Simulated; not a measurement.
# O8S3Se, a composed functional: a self-consistent calculation at fixed positions

Program: an electronic-structure code (development build), plane waves with its own PAW datasets. The cell is a crystal's, with a point defect. It was generated, and needn't be a real material.

## Input

Lengths are in Å, energies in eV and positions fractional. Keys for the starting density, mixing and convergence are left out.

```yaml
crystal:
  lattice:
    - [4.888072, -0.050117, 0.007559]
    - [-0.04417, 4.313512, -0.043066]
    - [0.011224, -0.072549, 7.20664]
  atoms:
    - { symbol: O, position: [0.251747, 0.156981, 0.840841] }
    - { symbol: O, position: [0.750152, 0.841515, 0.339831] }
    - { symbol: O, position: [0.755444, 0.154119, 0.834996] }
    - { symbol: O, position: [0.243788, 0.846749, 0.337703] }
    - { symbol: O, position: [0.498096, 0.624867, 0.960324] }
    - { symbol: O, position: [0.493358, 0.377375, 0.46202] }
    - { symbol: O, position: [0.993104, 0.740356, 0.673327] }
    - { symbol: O, position: [0.007101, 0.259127, 0.175372] }
    - { symbol: S, position: [0.501188, 0.253947, 0.999257] }
    - { symbol: Se, position: [0.497962, 0.741079, 0.496567] }
    - { symbol: S, position: [0.004046, 0.122356, 0.375816] }
    - { symbol: S, position: [0.990571, 0.872906, 0.867175] }
kpoints:
  mp_grid: { grid: [4, 4, 3], shift: [0.0, 0.0, 0.5] }
magnetization:
  spin_polarized: false
scf:
  occupations: { method: fermi_dirac }
  lower_state_search: "off"
hamiltonian:
  pseudopotentials: { kind: paw }
  xc:
    exchange: { pbe: { weight: 1.0, kappa: 1.099, mu: 0.1221 } }
    correlation: lda
basis:
  ecutwfc: 420
```

## Result

- Free energy: -12682.8764 eV per cell, -1056.9064 eV per atom (its zero depends on the PAW datasets)
- Energy extrapolated to zero smearing: -12682.8764 eV per cell
- Valence electrons: 82
- k-points at the start of the run: 26
- Spin: not polarised

Electrons near each atom are the smooth valence density's integral over a sphere (radii in Å: O 0.95, S 1.32, Se 1.40). The spheres may overlap, only waves up to 11 Å⁻¹ are summed, and the values aren't ionic charges.

| Atom | Electrons |
|---|---|
| O 1 | 5.76 |
| O 2 | 5.84 |
| O 3 | 5.76 |
| O 4 | 5.83 |
| O 5 | 5.67 |
| O 6 | 5.86 |
| O 7 | 5.85 |
| O 8 | 5.74 |
| S 9 | 6.26 |
| Se 10 | 16.95 |
| S 11 | 6.60 |
| S 12 | 6.83 |

Long-wave Fourier components of the smooth valence density, as its integral over the cell times exp(-iG·r), in electrons:

| h k l | d, Å | Re | Im |
|---|---|---|---|
| 0 0 1 | 7.205 | -9.92 | -0.09 |
| 1 0 0 | 4.887 | -8.90 | -0.30 |
| 0 1 0 | 4.312 | 7.74 | 9.15 |
| 1 0 1 | 4.050 | 7.99 | 0.30 |
| 1 0 -1 | 4.039 | 9.51 | -0.09 |
| 0 1 -1 | 3.733 | 0.07 | -18.2 |
| 0 1 1 | 3.668 | 0.95 | -18.0 |
| 0 0 2 | 3.603 | 8.77 | 20.2 |
| 1 -1 0 | 3.267 | 11.1 | 8.59 |
| 1 1 0 | 3.201 | 9.64 | -8.15 |
| 1 -1 1 | 2.994 | 7.67 | -5.12 |
| 1 -1 -1 | 2.956 | -8.88 | -4.86 |
| 1 1 -1 | 2.940 | 7.99 | 4.83 |
| 1 1 1 | 2.911 | -9.40 | 4.89 |

This state isn't known to be the ground state.
